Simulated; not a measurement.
# As3Zn3Li3, a composed functional: a self-consistent calculation at fixed positions

Program: an electronic-structure code (development build), plane waves with its own PAW datasets. The cell is a known structure type with other elements put in, at an estimated volume, with no exact symmetry. It was generated, and needn't be a real material.

## Input

Lengths are in Å, energies in eV and positions fractional. Keys for the starting density, mixing and convergence are left out.

```yaml
crystal:
  lattice:
    - [2.15242058, 3.6702678, -0.04596219]
    - [-2.14576667, 3.666426, -0.00912181]
    - [-0.08065911, -0.06963024, 9.11173817]
  atoms:
    - { symbol: As, position: [0.0559, 0.96121, 0.011266] }
    - { symbol: Zn, position: [0.961845, 0.093209, 0.32079] }
    - { symbol: Zn, position: [0.928055, 0.966688, 0.721522] }
    - { symbol: Li, position: [0.300381, 0.359947, 0.513319] }
    - { symbol: Zn, position: [0.671285, 0.605127, 0.987506] }
    - { symbol: Li, position: [0.372187, 0.351307, 0.189667] }
    - { symbol: Li, position: [0.378271, 0.339051, 0.845255] }
    - { symbol: As, position: [0.629692, 0.710095, 0.359485] }
    - { symbol: As, position: [0.688925, 0.638735, 0.649138] }
kpoints:
  mp_grid: { grid: [5, 5, 2], shift: [0.5, 0.0, 0.5] }
magnetization:
  spin_polarized: false
scf:
  occupations: { method: fermi_dirac }
  lower_state_search: "off"
hamiltonian:
  pseudopotentials: { kind: paw }
  xc: { exchange: rpbe, correlation: lyp }
basis:
  ecutwfc: 420
```

## Result

- Free energy: -25176.8784 eV per cell, -2797.4309 eV per atom (its zero depends on the PAW datasets)
- Energy extrapolated to zero smearing: -25176.8202 eV per cell
- Valence electrons: 90
- k-points at the start of the run: 25
- Spin: not polarised

Electrons near each atom are the smooth valence density's integral over a sphere (radii in Å: As 1.40, Zn 1.40, Li 1.40). The spheres may overlap, only waves up to 11 Å⁻¹ are summed, and the values aren't ionic charges.

| Atom | Electrons |
|---|---|
| As 1 | 14.25 |
| Zn 2 | 11.43 |
| Zn 3 | 11.52 |
| Li 4 | 2.72 |
| Zn 5 | 11.43 |
| Li 6 | 2.75 |
| Li 7 | 2.83 |
| As 8 | 14.25 |
| As 9 | 14.31 |

Long-wave Fourier components of the smooth valence density, as the integral over the cell of the density times exp(-iG·r), in electrons:

| h k l | d, Å | Re | Im |
|---|---|---|---|
| 0 0 1 | 9.110 | 1.01 | 1.25 |
| 0 0 2 | 4.555 | 0.05 | 4.60 |
| 1 0 0 | 3.711 | 8.10 | 24.7 |
| 0 1 0 | 3.706 | 6.80 | 20.1 |
| 1 1 0 | 3.668 | 12.6 | -21.7 |
| 1 0 -1 | 3.464 | 12.3 | -9.60 |
| 0 1 1 | 3.441 | -0.28 | -4.64 |
| 0 1 -1 | 3.424 | 9.94 | 1.19 |
| 1 1 -1 | 3.421 | 18.8 | 3.32 |
| 1 0 1 | 3.410 | 2.37 | -6.37 |
| 1 1 1 | 3.385 | 5.03 | 0.72 |
| 0 0 3 | 3.037 | 44.1 | -5.29 |
| 1 0 -2 | 2.909 | -3.20 | -3.62 |
| 0 1 2 | 2.885 | -4.79 | 8.57 |

This state isn't known to be the ground state.
